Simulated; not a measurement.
# V2P2Na2O10, r2SCAN +U: a self-consistent calculation at fixed positions

Program: an electronic-structure code (development build), plane waves with its own PAW datasets. The cell is a slab in vacuum. It was generated, and needn't be a real material.

## Input

Lengths are in Å, energies in eV and positions fractional. Keys for the starting density, mixing and convergence are left out.

```yaml
crystal:
  lattice:
    - [8.451454, 0.0, 0.0]
    - [0.077827, -7.307988, 0.0]
    - [0.0, 0.0, 21.64505697]
  atoms:
    - { symbol: V, position: [0.26172, 0.842431, 0.47811402] }
    - { symbol: V, position: [0.749036, 0.610475, 0.59576065] }
    - { symbol: P, position: [0.432482, 0.193488, 0.4037561] }
    - { symbol: P, position: [0.941719, 0.706707, 0.40372041] }
    - { symbol: Na, position: [0.412593, 0.473291, 0.52237295] }
    - { symbol: Na, position: [0.91788, 0.032999, 0.54413254] }
    - { symbol: O, position: [0.173214, 0.678174, 0.39763668] }
    - { symbol: O, position: [0.678247, 0.192515, 0.3950249] }
    - { symbol: O, position: [0.042834, 0.966432, 0.46444253] }
    - { symbol: O, position: [0.554343, 0.533618, 0.59226118] }
    - { symbol: O, position: [0.324973, 0.044828, 0.40786744] }
    - { symbol: O, position: [0.838011, 0.896934, 0.39269936] }
    - { symbol: O, position: [0.452811, 0.728075, 0.46178168] }
    - { symbol: O, position: [0.96729, 0.787273, 0.60730064] }
    - { symbol: O, position: [0.174299, 0.671985, 0.5215202] }
    - { symbol: O, position: [0.677236, 0.843928, 0.5434783] }
kpoints:
  mp_grid: { grid: [2, 3, 1], shift: [0.5, 0.0, 0.0] }
magnetization:
  spin_polarized: false
scf:
  occupations: { method: fermi_dirac, width: 0.069 }
  lower_state_search: "off"
hamiltonian:
  pseudopotentials: { kind: paw }
  xc: r2scan
  hubbard:
    projectors: all-electron-ortho-atomic
    sites: [{ species: V, l: d, u_eff: 6.02 }]
efield:
  axis: 3
  dipole_correction: true
basis:
  ecutwfc: 500
```

## Result

- Free energy: -15984.1783 eV per cell, -999.0111 eV per atom (its zero depends on the PAW datasets)
- Energy extrapolated to zero smearing: -15984.0351 eV per cell
- Valence electrons: 114
- k-points at the start of the run: 3
- Spin: not polarised

Electrons near each atom are the smooth valence density's integral over a sphere (radii in Å: V 1.40, P 1.39, Na 1.40, O 0.95). The spheres may overlap, only waves up to 11 Å⁻¹ are summed, and the values aren't ionic charges.

| Atom | Electrons |
|---|---|
| V 1 | 12.74 |
| V 2 | 12.17 |
| P 3 | 5.89 |
| P 4 | 4.79 |
| Na 5 | 8.49 |
| Na 6 | 8.39 |
| O 7 | 5.43 |
| O 8 | 5.27 |
| O 9 | 5.47 |
| O 10 | 5.68 |
| O 11 | 5.92 |
| O 12 | 5.52 |
| O 13 | 5.49 |
| O 14 | 5.35 |
| O 15 | 5.57 |
| O 16 | 5.32 |

Eigenvalues of the Hubbard occupation matrices (for one spin):

- V 1 3d: 0.19 0.28 0.29 0.35 0.42
- V 2 3d: 0.02 0.14 0.16 0.32 0.96

Long-wave Fourier components of the smooth valence density, as its integral over the cell times exp(-iG·r), in electrons:

| h k l | d, Å | Re | Im |
|---|---|---|---|
| 0 0 1 | 21.645 | -101 | -4.02 |
| 0 0 2 | 10.822 | 66.7 | 5.45 |
| 1 0 0 | 8.451 | 0.09 | -0.51 |
| 1 0 1 | 7.872 | -11.1 | 4.11 |
| 1 0 -1 | 7.872 | 12.2 | 2.77 |
| 0 1 0 | 7.308 | 8.37 | 40.1 |
| 0 0 3 | 7.215 | -25.8 | -3.25 |
| 0 1 1 | 6.924 | -13.9 | -49.5 |
| 0 1 -1 | 6.924 | -2.28 | -22.8 |
| 1 0 2 | 6.661 | 18.0 | -11.8 |
| 1 0 -2 | 6.661 | -22.3 | -9.73 |
| 0 1 2 | 6.056 | 16.0 | 47.6 |
| 0 1 -2 | 6.056 | -1.40 | 4.16 |
| 1 1 0 | 5.557 | 24.7 | 10.7 |

A later search on this cell and these settings reached a state 1.9 meV per atom lower, so the state above isn't the ground state.
